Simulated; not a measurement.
# Co4Sb4S4, RPBE with spin-orbit coupling: a self-consistent calculation at fixed positions

Program: an electronic-structure code (development build), plane waves with its own PAW datasets. The cell is a known structure type with other elements put in, then strained and with its atoms displaced. It was generated, and needn't be a real material.

## Input

Lengths are in Å, energies in eV and positions fractional. Keys for the starting density, mixing and convergence are left out.

```yaml
crystal:
  lattice:
    - [5.96123, -0.032666, -0.044693]
    - [-0.032666, 6.020405, -0.078148]
    - [-0.044693, -0.078148, 5.926495]
  atoms:
    - { symbol: Co, position: [0.952447, 0.985354, 0.941533] }
    - { symbol: Co, position: [0.566455, 0.051486, 0.500976] }
    - { symbol: Co, position: [0.507563, 0.512035, 0.985503] }
    - { symbol: Co, position: [0.032291, 0.480563, 0.527249] }
    - { symbol: Sb, position: [0.3497, 0.163501, 0.864813] }
    - { symbol: Sb, position: [0.167654, 0.871507, 0.385541] }
    - { symbol: Sb, position: [0.905726, 0.398076, 0.134489] }
    - { symbol: Sb, position: [0.614089, 0.600222, 0.640921] }
    - { symbol: S, position: [0.406799, 0.3987, 0.421136] }
    - { symbol: S, position: [0.125927, 0.651401, 0.910321] }
    - { symbol: S, position: [0.86075, 0.11381, 0.654784] }
    - { symbol: S, position: [0.588497, 0.858004, 0.121179] }
kpoints:
  mp_grid: { grid: [3, 3, 3], shift: [0.5, 0.0, 0.5] }
magnetization:
  noncollinear: true
  spin_orbit: true
scf:
  occupations: { method: fermi_dirac }
hamiltonian:
  pseudopotentials: { kind: paw_fr }
  xc: rpbe
basis:
  ecutwfc: 420
```

## Result

- Free energy: -50128.4202 eV per cell, -4177.3683 eV per atom (its zero depends on the PAW datasets)
- Energy extrapolated to zero smearing: -50128.3154 eV per cell
- Valence electrons: 152
- k-points at the start of the run: 14
- Spin: spinor wavefunctions, with every site's spin moment under 0.01 μB

Electrons near each atom are the smooth valence density's integral over a sphere (radii in Å: Co 1.39, Sb 1.40, S 1.32). The spheres may overlap, only waves up to 11 Å⁻¹ are summed, and the values aren't ionic charges.

| Atom | Electrons |
|---|---|
| Co 1 | 17.10 |
| Co 2 | 17.07 |
| Co 3 | 17.19 |
| Co 4 | 16.71 |
| Sb 5 | 13.13 |
| Sb 6 | 13.00 |
| Sb 7 | 13.17 |
| Sb 8 | 13.51 |
| S 9 | 5.65 |
| S 10 | 5.44 |
| S 11 | 5.91 |
| S 12 | 5.32 |

Long-wave Fourier components of the smooth valence density, as its integral over the cell times exp(-iG·r), in electrons:

| h k l | d, Å | Re | Im |
|---|---|---|---|
| 0 1 0 | 6.019 | -5.86 | -4.39 |
| 1 0 0 | 5.960 | -1.51 | 2.86 |
| 0 0 1 | 5.925 | -1.06 | 12.3 |
| 0 1 -1 | 4.279 | -5.32 | -5.36 |
| 1 -1 0 | 4.259 | 1.15 | -5.03 |
| 1 0 -1 | 4.234 | 4.43 | 10.4 |
| 1 1 0 | 4.212 | 3.31 | -1.58 |
| 1 0 1 | 4.170 | -0.34 | -6.71 |
| 0 1 1 | 4.168 | 1.78 | -2.35 |
| 1 1 -1 | 3.481 | 31.6 | -4.26 |
| 1 -1 1 | 3.471 | 37.6 | 20.1 |
| 1 -1 -1 | 3.446 | 38.3 | -20.7 |
| 1 1 1 | 3.386 | 21.6 | -7.44 |
| 0 2 0 | 3.009 | 47.9 | -3.14 |

This state isn't known to be the ground state.
